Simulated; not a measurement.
# SrB, a composed functional: a self-consistent calculation at fixed positions

Program: an electronic-structure code (development build), plane waves with its own PAW datasets. The cell is a known structure type with other elements put in, at an estimated volume. It was generated, and needn't be a real material.

## Input

Lengths are in Å, energies in eV and positions fractional. Keys for the starting density, mixing and convergence are left out.

```yaml
crystal:
  lattice:
    - [3.680179, 0.0, 0.0]
    - [0.0, 3.680179, 0.0]
    - [0.0, 0.0, 3.680179]
  atoms:
    - { symbol: Sr, position: [0.5, 0.5, 0.5] }
    - { symbol: B, position: [0.0, 0.0, 0.0] }
kpoints:
  mp_grid: { grid: [5, 5, 5], shift: [0.5, 0.5, 0.5] }
magnetization:
  spin_polarized: false
scf:
  occupations: { method: fermi_dirac }
  lower_state_search: "off"
hamiltonian:
  pseudopotentials: { kind: paw }
  xc: { exchange: { rpw86: 0.17, rpbe: 0.83 }, correlation: lda }
basis:
  ecutwfc: 420
```

## Result

- Free energy: -3758.8817 eV per cell, -1879.4408 eV per atom (its zero depends on the PAW datasets)
- Energy extrapolated to zero smearing: -3758.8514 eV per cell
- Valence electrons: 13
- k-points at the start of the run: 10
- Spin: not polarised

Electrons near each atom are the smooth valence density's integral over a sphere (radii in Å: Sr 1.40, B 1.15). The spheres may overlap, only waves up to 11 Å⁻¹ are summed, and the values aren't ionic charges.

| Atom | Electrons |
|---|---|
| Sr 1 | 8.04 |
| B 2 | 2.24 |

Long-wave Fourier components of the smooth valence density, as its integral over the cell times exp(-iG·r), in electrons:

| h k l | d, Å | Re | Im |
|---|---|---|---|
| 0 0 1 | 3.680 | -3.85 | 0.00 |
| 0 1 0 | 3.680 | -3.85 | 0.00 |
| 1 0 0 | 3.680 | -3.85 | 0.00 |
| 0 1 1 | 2.602 | 4.82 | 0.00 |
| 0 1 -1 | 2.602 | 4.82 | 0.00 |
| 1 0 1 | 2.602 | 4.82 | 0.00 |
| 1 0 -1 | 2.602 | 4.82 | 0.00 |
| 1 1 0 | 2.602 | 4.82 | 0.00 |
| 1 -1 0 | 2.602 | 4.82 | 0.00 |
| 1 1 1 | 2.125 | -2.30 | 0.00 |
| 1 1 -1 | 2.125 | -2.30 | 0.00 |
| 1 -1 1 | 2.125 | -2.30 | 0.00 |
| 1 -1 -1 | 2.125 | -2.30 | 0.00 |
| 0 0 2 | 1.840 | 2.09 | 0.00 |

This state isn't known to be the ground state.
